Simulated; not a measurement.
# SnH6K2O5Ir, LDA: a self-consistent calculation at fixed positions

Program: an electronic-structure code (development build), plane waves with its own PAW datasets. The cell is a crystal's, with a point defect. It was generated, and needn't be a real material.

## Input

Lengths are in Å, energies in eV and positions fractional. Keys for the starting density, mixing and convergence are left out.

```yaml
crystal:
  lattice:
    - [3.329183, 1.904474, 4.29914]
    - [-3.287955, 1.908308, 4.265875]
    - [0.023934, -3.797795, 4.275877]
  atoms:
    - { symbol: Sn, position: [0.996464, 0.003556, 0.999108] }
    - { symbol: H, position: [0.25529, 0.349172, 0.8054] }
    - { symbol: H, position: [0.807605, 0.227163, 0.343565] }
    - { symbol: H, position: [0.362262, 0.804461, 0.212758] }
    - { symbol: H, position: [0.779187, 0.630328, 0.20811] }
    - { symbol: H, position: [0.19293, 0.773219, 0.648713] }
    - { symbol: H, position: [0.623789, 0.203475, 0.772772] }
    - { symbol: K, position: [0.259239, 0.306814, 0.296901] }
    - { symbol: K, position: [0.723528, 0.685396, 0.715624] }
    - { symbol: O, position: [0.306659, 0.226882, 0.761825] }
    - { symbol: O, position: [0.794353, 0.314566, 0.170301] }
    - { symbol: O, position: [0.177981, 0.796505, 0.285396] }
    - { symbol: Ir, position: [0.709562, 0.836714, 0.202059] }
    - { symbol: O, position: [0.194611, 0.70382, 0.811015] }
    - { symbol: O, position: [0.821254, 0.193191, 0.71739] }
kpoints:
  mp_grid: { grid: [4, 4, 4], shift: [0.0, 0.5, 0.0] }
magnetization:
  spin_polarized: false
scf:
  occupations: { method: gaussian, width: 0.0109 }
  lower_state_search: "off"
hamiltonian:
  pseudopotentials: { kind: paw }
  xc: lda
basis:
  ecutwfc: 420
```

## Result

- Free energy: -23393.6147 eV per cell, -1559.5743 eV per atom (its zero depends on the PAW datasets)
- Energy extrapolated to zero smearing: -23393.6147 eV per cell
- Valence electrons: 85
- k-points at the start of the run: 32
- Spin: not polarised

Electrons near each atom are the smooth valence density's integral over a sphere (radii in Å: Sn 1.40, H 0.66, K 1.40, O 0.95, Ir 1.40). The spheres may overlap, only waves up to 11 Å⁻¹ are summed, and the values aren't ionic charges.

| Atom | Electrons |
|---|---|
| Sn 1 | 13.59 |
| H 2 | 1.83 |
| H 3 | 1.06 |
| H 4 | 0.97 |
| H 5 | 1.63 |
| H 6 | 1.31 |
| H 7 | 0.84 |
| K 8 | 7.87 |
| K 9 | 7.91 |
| O 10 | 5.99 |
| O 11 | 5.79 |
| O 12 | 5.77 |
| Ir 13 | 17.20 |
| O 14 | 5.89 |
| O 15 | 5.77 |

Long-wave Fourier components of the smooth valence density, as its integral over the cell times exp(-iG·r), in electrons:

| h k l | d, Å | Re | Im |
|---|---|---|---|
| 1 0 0 | 5.245 | 12.0 | 8.86 |
| 0 1 0 | 5.215 | 13.4 | 6.66 |
| 0 0 1 | 5.208 | 14.5 | -7.59 |
| 1 0 1 | 4.290 | 15.4 | 5.54 |
| 1 1 1 | 4.280 | 10.9 | 8.39 |
| 1 1 0 | 4.269 | 0.70 | 4.25 |
| 0 1 1 | 4.250 | 17.2 | -2.35 |
| 1 -1 0 | 3.308 | 13.9 | 5.26 |
| 0 1 -1 | 3.299 | 3.44 | 6.51 |
| 1 0 -1 | 3.295 | 2.85 | 3.59 |
| 2 1 1 | 2.811 | 0.00 | 1.51 |
| 1 -1 1 | 2.799 | 10.6 | -0.77 |
| 1 1 2 | 2.795 | 8.70 | 0.55 |
| 1 2 1 | 2.791 | -0.77 | 6.02 |

This state isn't known to be the ground state.
